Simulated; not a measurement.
# RhOs2Li, PBE: a self-consistent calculation at fixed positions

Program: an electronic-structure code (development build), plane waves with its own PAW datasets. The cell is a known structure type with other elements put in, then strained and with its atoms displaced. It was generated, and needn't be a real material.

## Input

Lengths are in Å, energies in eV and positions fractional. Keys for the starting density, mixing and convergence are left out.

```yaml
crystal:
  lattice:
    - [0.005873, 2.922761, 3.074495]
    - [2.967502, 0.029848, 3.050521]
    - [2.98172, 2.913004, 0.01563]
  atoms:
    - { symbol: Rh, position: [0.500696, 0.565017, 0.412467] }
    - { symbol: Os, position: [0.226578, 0.279774, 0.196017] }
    - { symbol: Os, position: [0.772236, 0.731455, 0.768608] }
    - { symbol: Li, position: [0.959851, 0.008381, 0.96663] }
kpoints:
  mp_grid: { grid: [5, 5, 5], shift: [0.0, 0.5, 0.0] }
magnetization:
  spin_polarized: false
scf:
  occupations: { method: fermi_dirac }
  lower_state_search: "off"
hamiltonian:
  pseudopotentials: { kind: paw }
  xc: pbe
basis:
  ecutwfc: 420
```

## Result

- Free energy: -29373.5524 eV per cell, -7343.3881 eV per atom (its zero depends on the PAW datasets)
- Energy extrapolated to zero smearing: -29373.4739 eV per cell
- Valence electrons: 52
- k-points at the start of the run: 63
- Spin: not polarised

Electrons near each atom are the smooth valence density's integral over a sphere (radii in Å: Rh 1.40, Os 1.40, Li 1.40). The spheres may overlap, only waves up to 11 Å⁻¹ are summed, and the values aren't ionic charges.

| Atom | Electrons |
|---|---|
| Rh 1 | 16.97 |
| Os 2 | 15.00 |
| Os 3 | 15.12 |
| Li 4 | 3.86 |

Long-wave Fourier components of the smooth valence density, as its integral over the cell times exp(-iG·r), in electrons:

| h k l | d, Å | Re | Im |
|---|---|---|---|
| 1 1 1 | 3.455 | -14.3 | -1.12 |
| 1 0 0 | 3.445 | -6.82 | 0.59 |
| 0 0 1 | 3.430 | -3.37 | -5.20 |
| 0 1 0 | 3.408 | -11.8 | 4.65 |
| 1 1 0 | 3.054 | -6.62 | -3.40 |
| 0 1 1 | 2.972 | -5.46 | 0.45 |
| 1 0 1 | 2.903 | -5.63 | 4.42 |
| 1 0 -1 | 2.133 | 19.0 | -4.99 |
| 1 2 1 | 2.127 | 19.7 | -0.90 |
| 2 1 1 | 2.118 | 18.8 | 2.79 |
| 0 1 -1 | 2.090 | 15.6 | -7.65 |
| 1 1 2 | 2.084 | 16.3 | 7.19 |
| 1 -1 0 | 2.069 | 18.2 | 3.61 |
| 2 1 0 | 1.835 | -5.09 | 3.01 |

This state isn't known to be the ground state.
